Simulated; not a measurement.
# N2C2H5, r2SCAN: a self-consistent calculation at fixed positions

Program: an electronic-structure code (development build), plane waves with its own PAW datasets. The system is an isolated atom, molecule or cluster in a periodic box.

## Input

Lengths are in Å, energies in eV and positions fractional. Keys for the starting density, mixing and convergence are left out.

```yaml
crystal:
  lattice:
    - [11.67939, 0.0, 0.0]
    - [0.0, 11.02407, 0.0]
    - [0.0, 0.0, 11.183373]
  atoms:
    - { symbol: "N", position: [0.580895856, 0.454508975, 0.421370666], spin: 0.0 }
    - { symbol: C, position: [0.502748457, 0.560091343, 0.456070061], spin: 0.0 }
    - { symbol: "N", position: [0.43052856, 0.548563496, 0.540886733], spin: 0.0 }
    - { symbol: C, position: [0.414371685, 0.439757897, 0.616559643], spin: 1.0 }
    - { symbol: H, position: [0.566839915, 0.438336416, 0.33562272], spin: 0.0 }
    - { symbol: H, position: [0.657953625, 0.482173967, 0.4372445], spin: 0.0 }
    - { symbol: H, position: [0.519448982, 0.637359962, 0.41607049], spin: 0.0 }
    - { symbol: H, position: [0.401334039, 0.362640038, 0.547386569], spin: 0.0 }
    - { symbol: H, position: [0.342046375, 0.451270146, 0.66437728], spin: 0.0 }
kpoints:
  mp_grid: { grid: [1, 1, 1], shift: [0.0, 0.0, 0.0] }
magnetization:
  spin_polarized: true
scf:
  occupations: { method: fermi_dirac }
hamiltonian:
  pseudopotentials: { kind: paw }
  xc: r2scan
basis:
  ecutwfc: 500
```

## Result

- Free energy: -1349.7341 eV per cell, -149.9705 eV per atom (its zero depends on the PAW datasets)
- Energy extrapolated to zero smearing: -1349.7341 eV per cell
- Valence electrons: 23
- k-points at the start of the run: 1
- Spin: collinear
- Total spin moment of the cell: about 1.0 μB

Electrons near each atom are the smooth valence density's integral over a sphere (radii in Å: N 1.02, C 1.06, H 0.66). The spheres may overlap, only waves up to 11 Å⁻¹ are summed, and the values aren't ionic charges. The spin moments are the program's own, from other spheres that don't overlap.

| Atom | Electrons | Spin moment, μB |
|---|---|---|
| N 1 | 5.49 | 0.00 |
| C 2 | 4.87 | 0.05 |
| N 3 | 5.37 | -0.05 |
| C 4 | 4.27 | 0.14 |
| H 5 | 1.02 | 0.00 |
| H 6 | 1.06 | 0.00 |
| H 7 | 1.03 | 0.00 |
| H 8 | 0.80 | -0.01 |
| H 9 | 0.99 | 0.01 |

Long-wave Fourier components of the smooth valence density, as its integral over the cell times exp(-iG·r), in electrons:

| h k l | d, Å | Re | Im |
|---|---|---|---|
| 1 0 0 | 11.679 | -19.6 | -1.73 |
| 0 0 1 | 11.183 | -19.2 | 0.04 |
| 0 1 0 | 11.024 | -20.4 | -0.69 |
| 1 0 1 | 8.078 | 20.8 | 1.57 |
| 1 0 -1 | 8.078 | 12.1 | 0.90 |
| 1 1 0 | 8.017 | 17.5 | 1.50 |
| 1 -1 0 | 8.017 | 17.1 | 1.23 |
| 0 1 1 | 7.851 | 17.7 | 0.04 |
| 0 1 -1 | 7.851 | 16.3 | 0.03 |
| 1 1 1 | 6.516 | -19.4 | -1.90 |
| 1 1 -1 | 6.516 | -10.4 | 0.69 |
| 1 -1 1 | 6.516 | -17.6 | -0.61 |
| 1 -1 -1 | 6.516 | -10.9 | -1.95 |
| 2 0 0 | 5.840 | 11.4 | 2.54 |

This state isn't known to be the ground state.
